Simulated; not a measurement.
# Co2Sb2, PBE +U: a self-consistent calculation at fixed positions

Program: an electronic-structure code (development build), plane waves with its own PAW datasets. The cell is a known structure type with other elements put in, at an estimated volume. It was generated, and needn't be a real material.

## Input

Lengths are in Å, energies in eV and positions fractional. Keys for the starting density, mixing and convergence are left out.

```yaml
crystal:
  lattice:
    - [5.4223648, 2.7111824, 2.7111824]
    - [2.7111824, 5.4223648, 2.7111824]
    - [2.7111824, 2.7111824, 5.4223648]
  atoms:
    - { symbol: Co, position: [0.0, 0.0, 0.0], spin: 4.0 }
    - { symbol: Co, position: [0.5, 0.5, 0.5], spin: 4.0 }
    - { symbol: Sb, position: [0.25, 0.25, 0.25] }
    - { symbol: Sb, position: [0.75, 0.75, 0.75] }
kpoints:
  mp_grid: { grid: [6, 6, 6], shift: [0.5, 0.5, 0.5] }
magnetization:
  spin_polarized: true
scf:
  occupations: { method: fermi_dirac, width: 0.0878 }
hamiltonian:
  pseudopotentials: { kind: paw }
  xc: pbe
  hubbard:
    projectors: all-electron-ortho-atomic
    sites: [{ species: Co, l: d, u_eff: 3.65 }]
basis:
  ecutwfc: 420
```

## Result

- Free energy: -23216.3733 eV per cell, -5804.0933 eV per atom (its zero depends on the PAW datasets)
- Energy extrapolated to zero smearing: -23216.3461 eV per cell
- Valence electrons: 64
- k-points at the start of the run: 108 (the crystal's symmetry wasn't imposed)
- Spin: collinear
- Total spin moment of the cell: about 3.1 μB

Electrons near each atom are the smooth valence density's integral over a sphere (radii in Å: Co 1.39, Sb 1.40). The spheres may overlap, only waves up to 11 Å⁻¹ are summed, and the values aren't ionic charges. The spin moments are the program's own, from other spheres that don't overlap.

| Atom | Electrons | Spin moment, μB |
|---|---|---|
| Co 1 | 16.44 | 1.76 |
| Co 2 | 16.44 | 1.76 |
| Sb 3 | 13.20 | -0.11 |
| Sb 4 | 13.20 | -0.11 |

Long-wave Fourier components of the smooth valence density, as the integral over the cell of the density times exp(-iG·r), in electrons:

| h k l | d, Å | Re | Im |
|---|---|---|---|
| 0 1 1 | 3.131 | 7.37 | 0.00 |
| 1 0 1 | 3.131 | 7.37 | 0.00 |
| 1 1 0 | 3.131 | 7.37 | 0.00 |
| 2 2 2 | 3.131 | 7.37 | 0.00 |
| 1 1 2 | 2.711 | 40.0 | 0.00 |
| 1 2 1 | 2.711 | 40.0 | 0.00 |
| 2 1 1 | 2.711 | 39.8 | 0.00 |
| 0 1 -1 | 1.917 | 29.6 | 0.00 |
| 1 0 -1 | 1.917 | 29.6 | 0.00 |
| 1 -1 0 | 1.917 | 29.6 | 0.00 |
| 2 3 3 | 1.917 | 29.6 | 0.00 |
| 3 2 3 | 1.917 | 29.6 | 0.00 |
| 3 3 2 | 1.917 | 29.6 | 0.00 |
| 2 3 1 | 1.635 | 6.91 | 0.00 |

This state isn't known to be the ground state.
